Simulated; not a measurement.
# Fe2C2O6, r2SCAN: a self-consistent calculation at fixed positions

Program: an electronic-structure code (development build), plane waves with its own PAW datasets. The cell matches entry 9015167 of the Crystallography Open Database, at 1.039 times its volume per atom.

## Input

Lengths are in Å, energies in eV and positions fractional. Keys for the starting density, mixing and convergence are left out.

```yaml
crystal:
  lattice:
    - [2.28821629, 1.32109932, 4.54706401]
    - [-2.28821629, 1.32109932, 4.54706401]
    - [0.0, -2.64220877, 4.54706401]
  atoms:
    - { symbol: Fe, position: [0.0, 0.0, 0.0] }
    - { symbol: Fe, position: [0.5, 0.5, 0.5] }
    - { symbol: C, position: [0.25, 0.25, 0.25] }
    - { symbol: C, position: [0.75, 0.75, 0.75] }
    - { symbol: O, position: [0.5279, 0.9721, 0.25] }
    - { symbol: O, position: [0.25, 0.5279, 0.9721] }
    - { symbol: O, position: [0.9721, 0.25, 0.5279] }
    - { symbol: O, position: [0.4721, 0.0279, 0.75] }
    - { symbol: O, position: [0.75, 0.4721, 0.0279] }
    - { symbol: O, position: [0.0279, 0.75, 0.4721] }
kpoints:
  mp_grid: { grid: [5, 5, 5], shift: [0.5, 0.5, 0.5] }
magnetization:
  spin_polarized: false
scf:
  occupations: { method: fermi_dirac, width: 0.0323 }
  lower_state_search: "off"
hamiltonian:
  pseudopotentials: { kind: paw }
  xc: r2scan
basis:
  ecutwfc: 500
```

## Result

- Free energy: -12883.1006 eV per cell, -1288.3101 eV per atom (its zero depends on the PAW datasets)
- Energy extrapolated to zero smearing: -12883.1006 eV per cell
- Valence electrons: 76
- k-points at the start of the run: 19
- Spin: not polarised

Electrons near each atom are the smooth valence density's integral over a sphere (radii in Å: Fe 1.40, C 1.06, O 0.95). The spheres may overlap, only waves up to 11 Å⁻¹ are summed, and the values aren't ionic charges.

| Atom | Electrons |
|---|---|
| Fe 1 | 16.07 |
| Fe 2 | 16.07 |
| C 3 | 6.13 |
| C 4 | 6.13 |
| O 5 | 6.05 |
| O 6 | 6.05 |
| O 7 | 6.05 |
| O 8 | 6.05 |
| O 9 | 6.05 |
| O 10 | 6.05 |

Long-wave Fourier components of the smooth valence density, as its integral over the cell times exp(-iG·r), in electrons:

| h k l | d, Å | Re | Im |
|---|---|---|---|
| 1 0 1 | 3.427 | 13.6 | 0.00 |
| 0 1 1 | 3.427 | 13.6 | 0.00 |
| 1 1 0 | 3.427 | 13.6 | 0.00 |
| 1 1 2 | 2.585 | 29.3 | 0.00 |
| 2 1 1 | 2.585 | 29.3 | 0.00 |
| 1 2 1 | 2.585 | 29.3 | 0.00 |
| 1 -1 0 | 2.288 | 12.6 | 0.00 |
| 0 1 -1 | 2.288 | 12.6 | 0.00 |
| 1 0 -1 | 2.288 | 12.6 | 0.00 |
| 2 2 2 | 2.273 | -5.08 | 0.00 |
| 1 0 2 | 2.044 | 14.4 | 0.00 |
| 2 0 1 | 2.044 | -14.4 | 0.00 |
| 0 1 2 | 2.044 | -14.4 | 0.00 |
| 2 1 0 | 2.044 | 14.4 | 0.00 |

This state isn't known to be the ground state.
